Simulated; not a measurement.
# BAl2Sn, LDA: a self-consistent calculation at fixed positions

Program: an electronic-structure code (development build), plane waves with its own PAW datasets. The cell is a known structure type with other elements put in, at an estimated volume. It was generated, and needn't be a real material.

## Input

Lengths are in Å, energies in eV and positions fractional. Keys for the starting density, mixing and convergence are left out.

```yaml
crystal:
  lattice:
    - [3.242744, 0.0, 0.0]
    - [0.0, 3.209907, 0.0]
    - [0.0, 0.0, 4.601285]
  atoms:
    - { symbol: B, position: [0.5, 0.0, 0.124] }
    - { symbol: Al, position: [0.0, 0.0, 0.866] }
    - { symbol: Al, position: [0.0, 0.5, 0.631] }
    - { symbol: Sn, position: [0.5, 0.5, 0.38] }
kpoints:
  mp_grid: { grid: [6, 6, 4], shift: [0.5, 0.5, 0.0] }
magnetization:
  spin_polarized: false
scf:
  occupations: { method: fermi_dirac, width: 0.0286 }
  lower_state_search: "off"
hamiltonian:
  pseudopotentials: { kind: paw }
  xc: lda
basis:
  ecutwfc: 420
```

## Result

- Free energy: -7040.5473 eV per cell, -1760.1368 eV per atom (its zero depends on the PAW datasets)
- Energy extrapolated to zero smearing: -7040.5448 eV per cell
- Valence electrons: 23
- k-points at the start of the run: 27
- Spin: not polarised

Electrons near each atom are the smooth valence density's integral over a sphere (radii in Å: B 1.15, Al 1.40, Sn 1.40). The spheres may overlap, only waves up to 11 Å⁻¹ are summed, and the values aren't ionic charges.

| Atom | Electrons |
|---|---|
| B 1 | 3.36 |
| Al 2 | 3.31 |
| Al 3 | 4.33 |
| Sn 4 | 13.57 |

Long-wave Fourier components of the smooth valence density, as its integral over the cell times exp(-iG·r), in electrons:

| h k l | d, Å | Re | Im |
|---|---|---|---|
| 0 0 1 | 4.601 | -6.32 | -6.62 |
| 1 0 0 | 3.243 | -8.80 | 0.00 |
| 0 1 0 | 3.210 | -7.02 | 0.00 |
| 1 0 1 | 2.651 | 4.40 | 6.28 |
| 1 0 -1 | 2.651 | 4.40 | -6.28 |
| 0 1 1 | 2.633 | 6.53 | 4.07 |
| 0 1 -1 | 2.633 | 6.53 | -4.07 |
| 0 0 2 | 2.301 | 0.46 | 5.30 |
| 1 1 0 | 2.281 | 5.34 | 0.00 |
| 1 -1 0 | 2.281 | 5.34 | 0.00 |
| 1 1 1 | 2.044 | -4.47 | -3.20 |
| 1 1 -1 | 2.044 | -4.47 | 3.20 |
| 1 -1 1 | 2.044 | -4.47 | -3.20 |
| 1 -1 -1 | 2.044 | -4.47 | 3.20 |

This state isn't known to be the ground state.
